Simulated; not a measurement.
# In3Tb, a composed functional +U: a self-consistent calculation at fixed positions

Program: an electronic-structure code (development build), plane waves with its own PAW datasets. The cell is strained, with displaced atoms. It was generated, and needn't be a real material.

## Input

Lengths are in Å, energies in eV and positions fractional. Keys for the starting density, mixing and convergence are left out.

```yaml
crystal:
  lattice:
    - [4.401187, 0.013635, 0.031681]
    - [0.013635, 4.46058, -0.042216]
    - [0.031681, -0.042216, 4.531275]
  atoms:
    - { symbol: In, position: [0.054631, 0.463598, 0.496951] }
    - { symbol: In, position: [0.510782, 0.009906, 0.418415] }
    - { symbol: In, position: [0.522553, 0.533879, 0.019172] }
    - { symbol: Tb, position: [0.944365, 0.994989, 0.001231] }
kpoints:
  mp_grid: { grid: [4, 4, 4], shift: [0.0, 0.0, 0.0] }
magnetization:
  spin_polarized: false
scf:
  occupations: { method: fermi_dirac, width: 0.0799 }
hamiltonian:
  pseudopotentials: { kind: paw }
  xc:
    exchange: { pbe: { weight: 1.0, kappa: 0.714, mu: 0.1905 } }
    correlation: { pbe: { weight: 1.0, beta: 0.066 } }
  hubbard:
    projectors: all-electron-ortho-atomic
    sites: [{ species: Tb, l: f, u_eff: 4.24 }]
basis:
  ecutwfc: 420
```

## Result

- Free energy: -26617.9053 eV per cell, -6654.4763 eV per atom (its zero depends on the PAW datasets)
- Energy extrapolated to zero smearing: -26617.8666 eV per cell
- Valence electrons: 58
- k-points at the start of the run: 36
- Spin: not polarised

Electrons near each atom are the smooth valence density's integral over a sphere (radii in Å: In 1.40, Tb 1.40). The spheres may overlap, only waves up to 11 Å⁻¹ are summed, and the values aren't ionic charges.

| Atom | Electrons |
|---|---|
| In 1 | 11.57 |
| In 2 | 11.70 |
| In 3 | 11.66 |
| Tb 4 | 17.03 |

Eigenvalues of the Hubbard occupation matrices (for one spin):

- Tb 4 4f: 0.02 0.02 0.18 1.00 1.00 1.00 1.00

Long-wave Fourier components of the smooth valence density, as its integral over the cell times exp(-iG·r), in electrons:

| h k l | d, Å | Re | Im |
|---|---|---|---|
| 0 0 1 | 4.530 | 6.10 | -6.40 |
| 0 1 0 | 4.460 | 5.32 | -0.30 |
| 1 0 0 | 4.401 | 3.48 | 3.82 |
| 0 1 -1 | 3.209 | 5.26 | 7.28 |
| 1 0 1 | 3.179 | 3.34 | 12.1 |
| 0 1 1 | 3.149 | 5.04 | 1.33 |
| 1 1 0 | 3.143 | 2.81 | 3.65 |
| 1 0 -1 | 3.134 | 2.48 | 2.86 |
| 1 -1 0 | 3.123 | 4.69 | 8.59 |
| 1 -1 1 | 2.599 | 27.6 | 2.53 |
| 1 1 -1 | 2.586 | 27.4 | -2.45 |
| 1 1 1 | 2.578 | 27.7 | 2.52 |
| 1 -1 -1 | 2.543 | 26.6 | -2.32 |
| 0 0 2 | 2.265 | 22.8 | 3.49 |

This state isn't known to be the ground state.
